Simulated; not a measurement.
# Cu2Si8Hf4, a composed functional: a self-consistent calculation at fixed positions

Program: an electronic-structure code (development build), plane waves with its own PAW datasets. The cell is a known structure type with other elements put in, then strained and with its atoms displaced. It was generated, and needn't be a real material.

## Input

Lengths are in Å, energies in eV and positions fractional. Keys for the starting density, mixing and convergence are left out.

```yaml
crystal:
  lattice:
    - [3.719368, 0.030789, 0.034264]
    - [1.724748, -16.386267, 0.00078]
    - [-0.034182, -0.003722, -3.795216]
  atoms:
    - { symbol: Cu, position: [0.748959, 0.498341, 0.76384] }
    - { symbol: Cu, position: [0.22455, 0.503124, 0.23698] }
    - { symbol: Si, position: [0.465244, 0.050499, 0.733868] }
    - { symbol: Si, position: [0.495741, 0.950873, 0.253222] }
    - { symbol: Si, position: [0.197069, 0.593838, 0.728459] }
    - { symbol: Si, position: [0.793355, 0.413345, 0.251694] }
    - { symbol: Si, position: [0.897106, 0.232334, 0.747916] }
    - { symbol: Si, position: [0.097046, 0.772794, 0.268773] }
    - { symbol: Si, position: [0.609151, 0.76758, 0.729879] }
    - { symbol: Si, position: [0.398873, 0.233806, 0.246199] }
    - { symbol: Hf, position: [0.32936, 0.344963, 0.763214] }
    - { symbol: Hf, position: [0.689234, 0.649753, 0.244456] }
    - { symbol: Hf, position: [0.047359, 0.901432, 0.734232] }
    - { symbol: Hf, position: [0.934806, 0.097168, 0.237897] }
kpoints:
  mp_grid: { grid: [5, 2, 5], shift: [0.0, 0.5, 0.0] }
magnetization:
  spin_polarized: false
scf:
  occupations: { method: gaussian, width: 0.0412 }
  lower_state_search: "off"
hamiltonian:
  pseudopotentials: { kind: paw }
  xc: { exchange: { rpw86: 0.45, slater: 0.55 }, correlation: lyp }
basis:
  ecutwfc: 420
```

## Result

- Free energy: -80368.1052 eV per cell, -5740.5789 eV per atom (its zero depends on the PAW datasets)
- Energy extrapolated to zero smearing: -80368.1036 eV per cell
- Valence electrons: 174
- k-points at the start of the run: 25
- Spin: not polarised

Electrons near each atom are the smooth valence density's integral over a sphere (radii in Å: Cu 1.40, Si 1.40, Hf 1.40). The spheres may overlap, only waves up to 11 Å⁻¹ are summed, and the values aren't ionic charges.

| Atom | Electrons |
|---|---|
| Cu 1 | 18.98 |
| Cu 2 | 19.00 |
| Si 3 | 3.51 |
| Si 4 | 3.52 |
| Si 5 | 3.57 |
| Si 6 | 3.59 |
| Si 7 | 3.49 |
| Si 8 | 3.45 |
| Si 9 | 3.44 |
| Si 10 | 3.48 |
| Hf 11 | 24.21 |
| Hf 12 | 24.17 |
| Hf 13 | 24.06 |
| Hf 14 | 24.03 |

Long-wave Fourier components of the smooth valence density, as its integral over the cell times exp(-iG·r), in electrons:

| h k l | d, Å | Re | Im |
|---|---|---|---|
| 0 1 0 | 16.400 | -22.7 | -0.04 |
| 0 2 0 | 8.200 | 31.4 | -0.64 |
| 0 3 0 | 5.467 | -3.18 | 2.54 |
| 0 4 0 | 4.100 | -25.1 | -3.36 |
| 0 0 1 | 3.795 | 3.63 | -0.11 |
| 1 0 0 | 3.702 | 20.1 | 2.96 |
| 0 1 1 | 3.699 | 4.81 | -2.90 |
| 0 1 -1 | 3.696 | -13.6 | -3.78 |
| 1 1 0 | 3.688 | 13.9 | 2.65 |
| 1 -1 0 | 3.538 | 51.3 | -2.61 |
| 1 2 0 | 3.503 | 58.8 | 0.40 |
| 0 2 1 | 3.446 | -65.4 | -3.83 |
| 0 2 -1 | 3.442 | 69.0 | -0.47 |
| 0 5 0 | 3.280 | -64.2 | -0.85 |

This state isn't known to be the ground state.
